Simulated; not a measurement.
# W4Sb6, PBE: a self-consistent calculation at fixed positions

Program: an electronic-structure code (development build), plane waves with its own PAW datasets. The cell is a known structure type with other elements put in, then strained and with its atoms displaced. It was generated, and needn't be a real material.

## Input

Lengths are in Å, energies in eV and positions fractional. Keys for the starting density, mixing and convergence are left out.

```yaml
crystal:
  lattice:
    - [1.257617, 5.407571, 5.069802]
    - [1.162475, -5.380969, 5.064528]
    - [5.643656, 0.047324, -5.087162]
  atoms:
    - { symbol: W, position: [0.413519, 0.07566, 0.119675] }
    - { symbol: W, position: [0.9453, 0.522489, 0.360654] }
    - { symbol: W, position: [0.608738, 0.956081, 0.889379] }
    - { symbol: W, position: [0.040251, 0.401704, 0.631049] }
    - { symbol: Sb, position: [0.494134, 0.483674, 0.48466] }
    - { symbol: Sb, position: [0.484365, 0.478809, 0.985134] }
    - { symbol: Sb, position: [0.749526, 0.966864, 0.490759] }
    - { symbol: Sb, position: [0.03785, 0.239737, 0.977253] }
    - { symbol: Sb, position: [0.261256, 0.039149, 0.50176] }
    - { symbol: Sb, position: [0.960626, 0.751051, 0.011266] }
kpoints:
  mp_grid: { grid: [3, 3, 3], shift: [0.5, 0.0, 0.0] }
magnetization:
  spin_polarized: false
scf:
  occupations: { method: fermi_dirac }
  lower_state_search: "off"
hamiltonian:
  pseudopotentials: { kind: paw }
  xc: pbe
basis:
  ecutwfc: 420
```

## Result

- Free energy: -80426.8757 eV per cell, -8042.6876 eV per atom (its zero depends on the PAW datasets)
- Energy extrapolated to zero smearing: -80426.6504 eV per cell
- Valence electrons: 146
- k-points at the start of the run: 14
- Spin: not polarised

Electrons near each atom are the smooth valence density's integral over a sphere (radii in Å: W 1.40, Sb 1.40). The spheres may overlap, only waves up to 11 Å⁻¹ are summed, and the values aren't ionic charges.

| Atom | Electrons |
|---|---|
| W 1 | 11.93 |
| W 2 | 12.02 |
| W 3 | 11.91 |
| W 4 | 12.05 |
| Sb 5 | 12.76 |
| Sb 6 | 12.76 |
| Sb 7 | 12.78 |
| Sb 8 | 12.85 |
| Sb 9 | 12.78 |
| Sb 10 | 12.81 |

Long-wave Fourier components of the smooth valence density, as its integral over the cell times exp(-iG·r), in electrons:

| h k l | d, Å | Re | Im |
|---|---|---|---|
| 1 0 0 | 7.020 | 1.76 | 0.81 |
| 0 1 0 | 6.934 | 1.03 | -11.2 |
| 0 0 1 | 6.670 | 2.00 | -0.64 |
| 0 1 -1 | 6.073 | 2.78 | 0.79 |
| 1 0 -1 | 6.026 | -1.36 | -1.75 |
| 1 -1 0 | 5.394 | 6.60 | 1.54 |
| 1 1 -1 | 5.071 | -1.84 | 5.84 |
| 1 1 0 | 4.574 | -27.5 | 2.07 |
| 1 -1 1 | 4.229 | -17.4 | 0.07 |
| 1 -1 -1 | 4.160 | 24.5 | -3.95 |
| 1 0 1 | 4.153 | -3.71 | 1.61 |
| 0 1 1 | 4.102 | 7.26 | 3.17 |
| 2 0 -1 | 3.696 | 13.9 | -1.39 |
| 0 2 -1 | 3.692 | -21.4 | -1.51 |

This state isn't known to be the ground state.
